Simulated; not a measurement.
# YAs, r2SCAN: a self-consistent calculation at fixed positions

Program: an electronic-structure code (development build), plane waves with its own PAW datasets. The cell matches entry 7222977 of the Crystallography Open Database, at 1.028 times its volume per atom.

## Input

Lengths are in Å, energies in eV and positions fractional. Keys for the starting density, mixing and convergence are left out.

```yaml
crystal:
  lattice:
    - [0.0, 2.932, 2.932]
    - [2.932, 0.0, 2.932]
    - [2.932, 2.932, 0.0]
  atoms:
    - { symbol: "Y", position: [0.0, 0.0, 0.0] }
    - { symbol: As, position: [0.5, 0.5, 0.5] }
kpoints:
  mp_grid: { grid: [5, 5, 5], shift: [0.0, 0.0, 0.0] }
magnetization:
  spin_polarized: false
scf:
  occupations: { method: fermi_dirac }
  lower_state_search: "off"
hamiltonian:
  pseudopotentials: { kind: paw }
  xc: r2scan
basis:
  ecutwfc: 500
```

## Result

- Free energy: -8727.9443 eV per cell, -4363.9722 eV per atom (its zero depends on the PAW datasets)
- Energy extrapolated to zero smearing: -8727.9404 eV per cell
- Valence electrons: 26
- k-points at the start of the run: 10
- Spin: not polarised

Electrons near each atom are the smooth valence density's integral over a sphere (radii in Å: Y 1.40, As 1.40). The spheres may overlap, only waves up to 11 Å⁻¹ are summed, and the values aren't ionic charges.

| Atom | Electrons |
|---|---|
| Y 1 | 8.79 |
| As 2 | 14.28 |

Long-wave Fourier components of the smooth valence density, as its integral over the cell times exp(-iG·r), in electrons:

| h k l | d, Å | Re | Im |
|---|---|---|---|
| 0 0 1 | 3.386 | -5.05 | 0.00 |
| 0 1 0 | 3.386 | -5.05 | 0.00 |
| 1 0 0 | 3.386 | -5.05 | 0.00 |
| 1 1 1 | 3.386 | -5.05 | 0.00 |
| 0 1 1 | 2.932 | 15.0 | 0.00 |
| 1 0 1 | 2.932 | 15.0 | 0.00 |
| 1 1 0 | 2.932 | 15.0 | 0.00 |
| 0 1 -1 | 2.073 | 10.4 | 0.00 |
| 1 0 -1 | 2.073 | 10.4 | 0.00 |
| 1 1 2 | 2.073 | 10.4 | 0.00 |
| 1 2 1 | 2.073 | 10.4 | 0.00 |
| 1 -1 0 | 2.073 | 10.4 | 0.00 |
| 2 1 1 | 2.073 | 10.4 | 0.00 |
| 0 1 2 | 1.768 | -3.99 | 0.00 |

This state isn't known to be the ground state.
